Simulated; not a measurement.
# MnP6VBa2, PBE: a self-consistent calculation at fixed positions

Program: an electronic-structure code (development build), plane waves with its own PAW datasets. The cell is a known structure type with other elements put in, then strained and with its atoms displaced. It was generated, and needn't be a real material.

## Input

Lengths are in Å, energies in eV and positions fractional. Keys for the starting density, mixing and convergence are left out.

```yaml
crystal:
  lattice:
    - [0.006536, 4.522301, 4.516291]
    - [4.535991, -0.003238, 4.526064]
    - [4.53047, 4.526554, 0.002283]
  atoms:
    - { symbol: Mn, position: [0.002393, 0.999493, 0.997478] }
    - { symbol: P, position: [0.732156, 0.261876, 0.269882] }
    - { symbol: P, position: [0.263779, 0.733449, 0.27087] }
    - { symbol: P, position: [0.256464, 0.73355, 0.734669] }
    - { symbol: P, position: [0.729213, 0.26296, 0.737835] }
    - { symbol: P, position: [0.263447, 0.261578, 0.735675] }
    - { symbol: P, position: [0.725819, 0.739593, 0.267161] }
    - { symbol: V, position: [0.504426, 0.503853, 0.489513] }
    - { symbol: Ba, position: [0.242911, 0.252226, 0.248336] }
    - { symbol: Ba, position: [0.754842, 0.745228, 0.746252] }
kpoints:
  mp_grid: { grid: [4, 4, 4], shift: [0.5, 0.5, 0.5] }
magnetization:
  spin_polarized: false
scf:
  occupations: { method: fermi_dirac }
  lower_state_search: "off"
hamiltonian:
  pseudopotentials: { kind: paw }
  xc: pbe
basis:
  ecutwfc: 420
```

## Result

- Free energy: -23245.5402 eV per cell, -2324.5540 eV per atom (its zero depends on the PAW datasets)
- Energy extrapolated to zero smearing: -23245.4160 eV per cell
- Valence electrons: 78
- k-points at the start of the run: 32
- Spin: not polarised

Electrons near each atom are the smooth valence density's integral over a sphere (radii in Å: Mn 1.40, P 1.39, V 1.40, Ba 1.40). The spheres may overlap, only waves up to 11 Å⁻¹ are summed, and the values aren't ionic charges.

| Atom | Electrons |
|---|---|
| Mn 1 | 14.75 |
| P 2 | 4.70 |
| P 3 | 4.73 |
| P 4 | 4.64 |
| P 5 | 4.64 |
| P 6 | 4.62 |
| P 7 | 4.74 |
| V 8 | 13.95 |
| Ba 9 | 7.47 |
| Ba 10 | 7.47 |

Long-wave Fourier components of the smooth valence density, as its integral over the cell times exp(-iG·r), in electrons:

| h k l | d, Å | Re | Im |
|---|---|---|---|
| 0 1 0 | 5.233 | -0.06 | 0.29 |
| 1 1 1 | 5.228 | -0.45 | -0.15 |
| 0 0 1 | 5.224 | -0.26 | -0.48 |
| 1 0 0 | 5.218 | 0.39 | 0.05 |
| 0 1 1 | 4.530 | 17.7 | 0.20 |
| 1 0 1 | 4.526 | 17.7 | 0.45 |
| 1 1 0 | 4.520 | 17.7 | -0.55 |
| 1 2 1 | 3.204 | 23.4 | 0.08 |
| 1 1 2 | 3.202 | 23.4 | 1.36 |
| 1 -1 0 | 3.201 | 23.3 | -0.22 |
| 0 1 -1 | 3.201 | 23.3 | -1.09 |
| 2 1 1 | 3.196 | 23.3 | 0.00 |
| 1 0 -1 | 3.195 | 23.3 | -1.44 |
| 0 2 1 | 2.733 | 2.69 | 0.12 |

This state isn't known to be the ground state.
